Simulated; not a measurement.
# Pb2Bi2Cl2O4, BLYP: a self-consistent calculation at fixed positions

Program: an electronic-structure code (development build), plane waves with its own PAW datasets. The cell is disordered. It was generated, and needn't be a real material.

## Input

Lengths are in Å, energies in eV and positions fractional. Keys for the starting density, mixing and convergence are left out.

```yaml
crystal:
  lattice:
    - [5.727149, -0.347118, 0.572376]
    - [0.705792, 5.852296, -1.141666]
    - [-0.505821, -0.479746, 5.915035]
  atoms:
    - { symbol: Pb, position: [0.327971, 0.043541, 0.151409] }
    - { symbol: Pb, position: [0.736015, 0.28937, 0.974186] }
    - { symbol: Bi, position: [0.14046, 0.570165, 0.840371] }
    - { symbol: Bi, position: [0.597406, 0.43599, 0.516826] }
    - { symbol: Cl, position: [0.060407, 0.470263, 0.338967] }
    - { symbol: Cl, position: [0.848656, 0.857522, 0.631661] }
    - { symbol: O, position: [0.663261, 0.739003, 0.177529] }
    - { symbol: O, position: [0.911885, 0.979885, 0.300395] }
    - { symbol: O, position: [0.456182, 0.962476, 0.707912] }
    - { symbol: O, position: [0.217651, 0.827913, 0.460541] }
kpoints:
  mp_grid: { grid: [3, 3, 3], shift: [0.0, 0.5, 0.5] }
magnetization:
  spin_polarized: false
scf:
  occupations: { method: fermi_dirac, width: 0.0177 }
  lower_state_search: "off"
hamiltonian:
  pseudopotentials: { kind: paw }
  xc: blyp
basis:
  ecutwfc: 420
```

## Result

- Free energy: -53151.7553 eV per cell, -5315.1755 eV per atom (its zero depends on the PAW datasets)
- Energy extrapolated to zero smearing: -53151.7513 eV per cell
- Valence electrons: 96
- k-points at the start of the run: 14
- Spin: not polarised

Electrons near each atom are the smooth valence density's integral over a sphere (radii in Å: Pb 1.40, Bi 1.40, Cl 1.28, O 0.95). The spheres may overlap, only waves up to 11 Å⁻¹ are summed, and the values aren't ionic charges.

| Atom | Electrons |
|---|---|
| Pb 1 | 11.89 |
| Pb 2 | 11.95 |
| Bi 3 | 12.69 |
| Bi 4 | 12.66 |
| Cl 5 | 6.25 |
| Cl 6 | 6.12 |
| O 7 | 5.33 |
| O 8 | 5.30 |
| O 9 | 5.33 |
| O 10 | 5.30 |

Long-wave Fourier components of the smooth valence density, as its integral over the cell times exp(-iG·r), in electrons:

| h k l | d, Å | Re | Im |
|---|---|---|---|
| 0 1 0 | 5.763 | -2.85 | 2.28 |
| 1 0 0 | 5.759 | -2.30 | 2.24 |
| 0 0 1 | 5.720 | -0.76 | -2.90 |
| 0 1 -1 | 4.779 | 5.68 | 1.99 |
| 1 1 0 | 4.171 | 4.50 | 1.05 |
| 1 0 1 | 4.123 | 1.73 | -1.21 |
| 1 0 -1 | 3.996 | 1.87 | -0.32 |
| 1 -1 0 | 3.982 | -13.8 | -12.7 |
| 1 1 -1 | 3.700 | 3.98 | -4.73 |
| 1 -1 1 | 3.655 | -18.3 | -7.95 |
| 0 1 1 | 3.590 | 0.32 | -18.1 |
| 1 1 1 | 3.115 | -18.5 | 0.76 |
| 1 -1 -1 | 2.983 | -8.49 | 14.6 |
| 0 2 -1 | 2.921 | -7.29 | -14.5 |

This state isn't known to be the ground state.
